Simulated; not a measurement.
# BrO2Ir, HSE06: a self-consistent calculation at fixed positions

Program: an electronic-structure code (development build), plane waves with its own PAW datasets. The cell is a known structure type with other elements put in, at an estimated volume. It was generated, and needn't be a real material.

## Input

Lengths are in Å, energies in eV and positions fractional. Keys for the starting density, mixing and convergence are left out.

```yaml
crystal:
  lattice:
    - [3.095975, 0.0, 0.0]
    - [-1.547988, 2.681195, 0.0]
    - [0.0, -1.78746, 5.786315]
  atoms:
    - { symbol: Br, position: [0.5, 0.0, 0.5] }
    - { symbol: O, position: [0.223, 0.446, 0.669] }
    - { symbol: O, position: [0.777, 0.554, 0.331] }
    - { symbol: Ir, position: [0.0, 0.0, 0.0], spin: 1.0 }
kpoints:
  mp_grid: { grid: [7, 7, 3], shift: [0, 0, 0] }
magnetization:
  spin_polarized: true
scf:
  occupations: { method: fermi_dirac }
hamiltonian:
  pseudopotentials: { kind: paw }
  xc: hse06
basis:
  ecutwfc: 420
```

## Result

- Free energy: -15842.7878 eV per cell, -3960.6969 eV per atom (its zero depends on the PAW datasets)
- Energy extrapolated to zero smearing: -15842.7672 eV per cell
- Valence electrons: 36
- k-points at the start of the run: 44
- Spin: collinear
- Total spin moment of the cell: about 1.6 μB

Electrons near each atom are the smooth valence density's integral over a sphere (radii in Å: Br 1.40, O 0.95, Ir 1.40). The spheres may overlap, only waves up to 11 Å⁻¹ are summed, and the values aren't ionic charges. The spin moments are the program's own, from other spheres that don't overlap.

| Atom | Electrons | Spin moment, μB |
|---|---|---|
| Br 1 | 6.67 | -0.08 |
| O 2 | 5.64 | 0.03 |
| O 3 | 5.64 | 0.03 |
| Ir 4 | 15.46 | 1.50 |

Long-wave Fourier components of the smooth valence density, as its integral over the cell times exp(-iG·r), in electrons:

| h k l | d, Å | Re | Im |
|---|---|---|---|
| 0 0 1 | 5.786 | 3.93 | 0.00 |
| 0 0 2 | 2.893 | 7.51 | 0.00 |
| 0 1 -1 | 2.650 | 7.97 | 0.00 |
| 1 0 0 | 2.650 | 7.97 | 0.00 |
| 1 -1 0 | 2.650 | 7.97 | 0.00 |
| 0 1 0 | 2.562 | 2.88 | 0.00 |
| 1 0 -1 | 2.562 | 2.88 | 0.00 |
| 1 -1 1 | 2.562 | 2.88 | 0.00 |
| 0 1 -2 | 2.281 | 13.8 | 0.00 |
| 1 0 1 | 2.281 | 13.8 | 0.00 |
| 1 -1 -1 | 2.281 | 13.8 | 0.00 |
| 0 1 1 | 2.122 | 10.3 | 0.00 |
| 1 0 -2 | 2.122 | 10.3 | 0.00 |
| 1 -1 2 | 2.122 | 10.3 | 0.00 |

This state isn't known to be the ground state.
